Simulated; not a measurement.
# RbSbF6, PBE: a self-consistent calculation at fixed positions

Program: an electronic-structure code (development build), plane waves with its own PAW datasets. The cell is a known structure type with other elements put in, at an estimated volume. It was generated, and needn't be a real material.

## Input

Lengths are in Å, energies in eV and positions fractional. Keys for the starting density, mixing and convergence are left out.

```yaml
crystal:
  lattice:
    - [3.936812, 2.272921, 2.743087]
    - [-3.936812, 2.272921, 2.743087]
    - [0.0, -4.545843, 2.743087]
  atoms:
    - { symbol: Rb, position: [0.5, 0.5, 0.5] }
    - { symbol: Sb, position: [0.0, 0.0, 0.0] }
    - { symbol: F, position: [0.1993, 0.2839, 0.9179] }
    - { symbol: F, position: [0.9179, 0.1993, 0.2839] }
    - { symbol: F, position: [0.2839, 0.9179, 0.1993] }
    - { symbol: F, position: [0.8007, 0.7161, 0.0821] }
    - { symbol: F, position: [0.0821, 0.8007, 0.7161] }
    - { symbol: F, position: [0.7161, 0.0821, 0.8007] }
kpoints:
  mp_grid: { grid: [4, 4, 4], shift: [0.0, 0.0, 0.0] }
magnetization:
  spin_polarized: false
scf:
  occupations: { method: fermi_dirac }
  lower_state_search: "off"
hamiltonian:
  pseudopotentials: { kind: paw }
  xc: pbe
basis:
  ecutwfc: 420
```

## Result

- Free energy: -14605.5258 eV per cell, -1825.6907 eV per atom (its zero depends on the PAW datasets)
- Energy extrapolated to zero smearing: -14605.5258 eV per cell
- Valence electrons: 66
- k-points at the start of the run: 14
- Spin: not polarised

Electrons near each atom are the smooth valence density's integral over a sphere (radii in Å: Rb 1.40, Sb 1.40, F 0.96). The spheres may overlap, only waves up to 11 Å⁻¹ are summed, and the values aren't ionic charges.

| Atom | Electrons |
|---|---|
| Rb 1 | 7.43 |
| Sb 2 | 14.69 |
| F 3 | 6.76 |
| F 4 | 6.76 |
| F 5 | 6.76 |
| F 6 | 6.76 |
| F 7 | 6.76 |
| F 8 | 6.76 |

Long-wave Fourier components of the smooth valence density, as its integral over the cell times exp(-iG·r), in electrons:

| h k l | d, Å | Re | Im |
|---|---|---|---|
| 0 0 1 | 5.250 | 17.9 | 0.00 |
| 0 1 0 | 5.250 | 17.9 | 0.00 |
| 1 0 0 | 5.250 | 17.9 | 0.00 |
| 0 1 -1 | 3.937 | 15.8 | 0.00 |
| 1 0 -1 | 3.937 | 15.8 | 0.00 |
| 1 -1 0 | 3.937 | 15.8 | 0.00 |
| 1 0 1 | 3.523 | 15.2 | 0.00 |
| 1 1 0 | 3.523 | 15.2 | 0.00 |
| 0 1 1 | 3.523 | 15.2 | 0.00 |
| 1 1 -1 | 3.150 | 11.0 | 0.00 |
| 1 -1 1 | 3.150 | 11.0 | 0.00 |
| 1 -1 -1 | 3.150 | 11.0 | 0.00 |
| 1 1 1 | 2.743 | -21.0 | 0.00 |
| 0 0 2 | 2.625 | -0.91 | 0.00 |

This state isn't known to be the ground state.
